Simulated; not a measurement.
# Li15Cl16, PBEsol: a self-consistent calculation at fixed positions

Program: an electronic-structure code (development build), plane waves with its own PAW datasets. The cell is a crystal's, with a point defect. It was generated, and needn't be a real material.

## Input

Lengths are in Å, energies in eV and positions fractional. Keys for the starting density, mixing and convergence are left out.

```yaml
crystal:
  lattice:
    - [-5.12213005, 5.12213005, 5.12213005]
    - [5.12213005, -5.12213005, 5.12213005]
    - [5.12213005, 5.12213005, -5.12213005]
  atoms:
    - { symbol: Li, position: [0.0, 0.25, 0.75] }
    - { symbol: Li, position: [0.0, 0.5, 0.5] }
    - { symbol: Li, position: [0.0, 0.75, 0.25] }
    - { symbol: Li, position: [0.25, 0.0, 0.75] }
    - { symbol: Li, position: [0.25, 0.25, 0.5] }
    - { symbol: Li, position: [0.25, 0.5, 0.25] }
    - { symbol: Li, position: [0.25, 0.75, 0.0] }
    - { symbol: Li, position: [0.5, 0.0, 0.5] }
    - { symbol: Li, position: [0.5, 0.25, 0.25] }
    - { symbol: Li, position: [0.5, 0.5, 0.0] }
    - { symbol: Li, position: [0.5, 0.75, 0.75] }
    - { symbol: Li, position: [0.75, 0.0, 0.25] }
    - { symbol: Li, position: [0.75, 0.25, 0.0] }
    - { symbol: Li, position: [0.75, 0.5, 0.75] }
    - { symbol: Li, position: [0.75, 0.75, 0.5] }
    - { symbol: Cl, position: [0.5, 0.5, 0.5] }
    - { symbol: Cl, position: [0.5, 0.75, 0.25] }
    - { symbol: Cl, position: [0.5, 0.0, 0.0] }
    - { symbol: Cl, position: [0.5, 0.25, 0.75] }
    - { symbol: Cl, position: [0.75, 0.5, 0.25] }
    - { symbol: Cl, position: [0.75, 0.75, 0.0], spin: 0.1667 }
    - { symbol: Cl, position: [0.75, 0.0, 0.75], spin: 0.1667 }
    - { symbol: Cl, position: [0.75, 0.25, 0.5] }
    - { symbol: Cl, position: [0.0, 0.5, 0.0] }
    - { symbol: Cl, position: [0.0, 0.75, 0.75], spin: 0.1667 }
    - { symbol: Cl, position: [0.0, 0.0, 0.5] }
    - { symbol: Cl, position: [0.0, 0.25, 0.25], spin: 0.1667 }
    - { symbol: Cl, position: [0.25, 0.5, 0.75] }
    - { symbol: Cl, position: [0.25, 0.75, 0.5] }
    - { symbol: Cl, position: [0.25, 0.0, 0.25], spin: 0.1667 }
    - { symbol: Cl, position: [0.25, 0.25, 0.0], spin: 0.1667 }
kpoints:
  mp_grid: { grid: [3, 3, 3], shift: [0.0, 0.0, 0.0] }
magnetization:
  spin_polarized: true
scf:
  occupations: { method: gaussian, width: 0.0385 }
hamiltonian:
  pseudopotentials: { kind: paw }
  xc: pbesol
basis:
  ecutwfc: 420
```

## Result

- Free energy: -20071.6951 eV per cell, -647.4740 eV per atom (its zero depends on the PAW datasets)
- Energy extrapolated to zero smearing: -20071.6899 eV per cell
- Valence electrons: 157
- k-points at the start of the run: 4
- Spin: collinear, with every site's spin moment under 0.01 μB

Electrons near each atom are the smooth valence density's integral over a sphere (radii in Å: Li 1.40, Cl 1.28). The spheres may overlap, only waves up to 11 Å⁻¹ are summed, and the values aren't ionic charges.

| Atom | Electrons |
|---|---|
| Li 1 | 2.66 |
| Li 2 | 2.68 |
| Li 3 | 2.66 |
| Li 4 | 2.66 |
| Li 5 | 2.66 |
| Li 6 | 2.66 |
| Li 7 | 2.66 |
| Li 8 | 2.68 |
| Li 9 | 2.66 |
| Li 10 | 2.68 |
| Li 11 | 2.66 |
| Li 12 | 2.66 |
| Li 13 | 2.66 |
| Li 14 | 2.66 |
| Li 15 | 2.66 |
| Cl 16 | 6.23 |
| Cl 17 | 6.24 |
| Cl 18 | 6.23 |
| Cl 19 | 6.24 |
| Cl 20 | 6.24 |
| Cl 21 | 6.19 |
| Cl 22 | 6.19 |
| Cl 23 | 6.24 |
| Cl 24 | 6.23 |
| Cl 25 | 6.19 |
| Cl 26 | 6.23 |
| Cl 27 | 6.19 |
| Cl 28 | 6.24 |
| Cl 29 | 6.24 |
| Cl 30 | 6.19 |
| Cl 31 | 6.19 |

Long-wave Fourier components of the smooth valence density, as its integral over the cell times exp(-iG·r), in electrons:

| h k l | d, Å | Re | Im |
|---|---|---|---|
| 0 0 1 | 7.244 | -2.54 | 0.00 |
| 0 1 0 | 7.244 | -2.54 | 0.00 |
| 0 1 -1 | 7.244 | -2.54 | 0.00 |
| 1 0 0 | 7.244 | -2.54 | 0.00 |
| 1 0 -1 | 7.244 | -2.54 | 0.00 |
| 1 -1 0 | 7.244 | -2.54 | 0.00 |
| 1 1 -1 | 5.122 | -2.22 | 0.00 |
| 1 -1 1 | 5.122 | -2.22 | 0.00 |
| 1 -1 -1 | 5.122 | -2.22 | 0.00 |
| 0 1 1 | 4.182 | -2.13 | 0.00 |
| 0 1 -2 | 4.182 | -2.13 | 0.00 |
| 0 2 -1 | 4.182 | -2.13 | 0.00 |
| 1 0 1 | 4.182 | -2.13 | 0.00 |
| 1 0 -2 | 4.182 | -2.13 | 0.00 |

This state isn't known to be the ground state.
